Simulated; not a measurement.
# MoK2F6, PBE +U: a self-consistent calculation at fixed positions

Program: an electronic-structure code (development build), plane waves with its own PAW datasets. The cell is a known structure type with other elements put in, at an estimated volume. It was generated, and needn't be a real material.

## Input

Lengths are in Å, energies in eV and positions fractional. Keys for the starting density, mixing and convergence are left out.

```yaml
crystal:
  lattice:
    - [0.0, 4.15087277, 4.15087277]
    - [4.15087277, 0.0, 4.15087277]
    - [4.15087277, 4.15087277, 0.0]
  atoms:
    - { symbol: Mo, position: [0.0, 0.0, 0.0], spin: 2.0 }
    - { symbol: K, position: [0.25, 0.25, 0.25] }
    - { symbol: K, position: [0.75, 0.75, 0.75] }
    - { symbol: F, position: [0.765742573, 0.234257427, 0.234257427] }
    - { symbol: F, position: [0.234257427, 0.765742573, 0.765742573] }
    - { symbol: F, position: [0.234257427, 0.765742573, 0.234257427] }
    - { symbol: F, position: [0.765742573, 0.234257427, 0.765742573] }
    - { symbol: F, position: [0.234257427, 0.234257427, 0.765742573] }
    - { symbol: F, position: [0.765742573, 0.765742573, 0.234257427] }
kpoints:
  mp_grid: { grid: [4, 4, 4], shift: [0.0, 0.0, 0.0] }
magnetization:
  spin_polarized: true
scf:
  occupations: { method: fermi_dirac, width: 0.0424 }
hamiltonian:
  pseudopotentials: { kind: paw }
  xc: pbe
  hubbard:
    projectors: all-electron-ortho-atomic
    sites: [{ species: Mo, l: d, u_eff: 1.51 }]
basis:
  ecutwfc: 420
```

## Result

- Free energy: -12887.7713 eV per cell, -1431.9746 eV per atom (its zero depends on the PAW datasets)
- Energy extrapolated to zero smearing: -12887.7713 eV per cell
- Valence electrons: 74
- k-points at the start of the run: 36 (the crystal's symmetry wasn't imposed)
- Spin: collinear
- Total spin moment of the cell: about 2.0 μB

Electrons near each atom are the smooth valence density's integral over a sphere (radii in Å: Mo 1.40, K 1.40, F 0.96). The spheres may overlap, only waves up to 11 Å⁻¹ are summed, and the values aren't ionic charges. The spin moments are the program's own, from other spheres that don't overlap.

| Atom | Electrons | Spin moment, μB |
|---|---|---|
| Mo 1 | 13.38 | 1.05 |
| K 2 | 7.81 | 0.00 |
| K 3 | 7.81 | 0.00 |
| F 4 | 6.73 | 0.04 |
| F 5 | 6.73 | 0.04 |
| F 6 | 6.73 | 0.04 |
| F 7 | 6.73 | 0.04 |
| F 8 | 6.73 | 0.04 |
| F 9 | 6.73 | 0.04 |

Eigenvalues of the Hubbard occupation matrices (spin up; spin down):

- Mo 1 4d: 0.26 0.31 0.31 0.98 0.98; 0.19 0.19 0.22 0.29 0.29

Long-wave Fourier components of the smooth valence density, as its integral over the cell times exp(-iG·r), in electrons:

| h k l | d, Å | Re | Im |
|---|---|---|---|
| 0 0 1 | 4.793 | 14.3 | 0.00 |
| 0 1 0 | 4.793 | 14.2 | 0.00 |
| 1 0 0 | 4.793 | 14.2 | 0.00 |
| 1 1 1 | 4.793 | 14.2 | 0.00 |
| 0 1 1 | 4.151 | 9.75 | 0.00 |
| 1 0 1 | 4.151 | 9.75 | 0.00 |
| 1 1 0 | 4.151 | 9.75 | 0.00 |
| 1 2 1 | 2.935 | 6.81 | 0.00 |
| 2 1 1 | 2.935 | 6.81 | 0.00 |
| 0 1 -1 | 2.935 | 6.96 | 0.00 |
| 1 0 -1 | 2.935 | 6.96 | 0.00 |
| 1 1 2 | 2.935 | 6.96 | 0.00 |
| 1 -1 0 | 2.935 | 6.81 | 0.00 |
| 0 1 2 | 2.503 | 5.34 | 0.00 |

This state isn't known to be the ground state.
